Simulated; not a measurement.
# Bi, a composed functional: a self-consistent calculation at fixed positions

Program: an electronic-structure code (development build), plane waves with its own PAW datasets. The cell is a known structure type with other elements put in, at an estimated volume. It was generated, and needn't be a real material.

## Input

Lengths are in Å, energies in eV and positions fractional. Keys for the starting density, mixing and convergence are left out.

```yaml
crystal:
  lattice:
    - [-2.127437, 2.127437, 1.755068]
    - [2.127437, -2.127437, 1.755068]
    - [2.127437, 2.127437, -1.755068]
  atoms:
    - { symbol: Bi, position: [0.0, 0.0, 0.0] }
kpoints:
  mp_grid: { grid: [7, 7, 6], shift: [0.5, 0.5, 0.5] }
magnetization:
  spin_polarized: false
scf:
  occupations: { method: fermi_dirac }
  lower_state_search: "off"
hamiltonian:
  pseudopotentials: { kind: paw }
  xc: { exchange: r2scan, correlation: pbesol }
basis:
  ecutwfc: 500
```

## Result

- Free energy: -12425.5326 eV per cell, -12425.5326 eV per atom (its zero depends on the PAW datasets)
- Energy extrapolated to zero smearing: -12425.5191 eV per cell
- Valence electrons: 15
- k-points at the start of the run: 84
- Spin: not polarised

Electrons near each atom are the smooth valence density's integral over a sphere (radii in Å: Bi 1.40). The spheres may overlap, only waves up to 11 Å⁻¹ are summed, and the values aren't ionic charges.

| Atom | Electrons |
|---|---|
| Bi 1 | 12.73 |

Long-wave Fourier components of the smooth valence density, as its integral over the cell times exp(-iG·r), in electrons:

| h k l | d, Å | Re | Im |
|---|---|---|---|
| 0 0 1 | 3.009 | 7.87 | 0.00 |
| 1 -1 0 | 3.009 | 7.88 | 0.00 |
| 0 1 0 | 2.708 | 6.99 | 0.00 |
| 0 1 -1 | 2.708 | 6.98 | 0.00 |
| 1 0 0 | 2.708 | 6.99 | 0.00 |
| 1 0 -1 | 2.708 | 6.98 | 0.00 |
| 1 -1 1 | 2.127 | 4.87 | 0.00 |
| 1 -1 -1 | 2.127 | 4.87 | 0.00 |
| 1 1 -1 | 1.755 | 3.37 | 0.00 |
| 0 1 1 | 1.673 | 3.00 | 0.00 |
| 0 1 -2 | 1.673 | 3.01 | 0.00 |
| 1 0 1 | 1.673 | 3.00 | 0.00 |
| 1 0 -2 | 1.673 | 3.01 | 0.00 |
| 1 -2 0 | 1.673 | 3.01 | 0.00 |

This state isn't known to be the ground state.
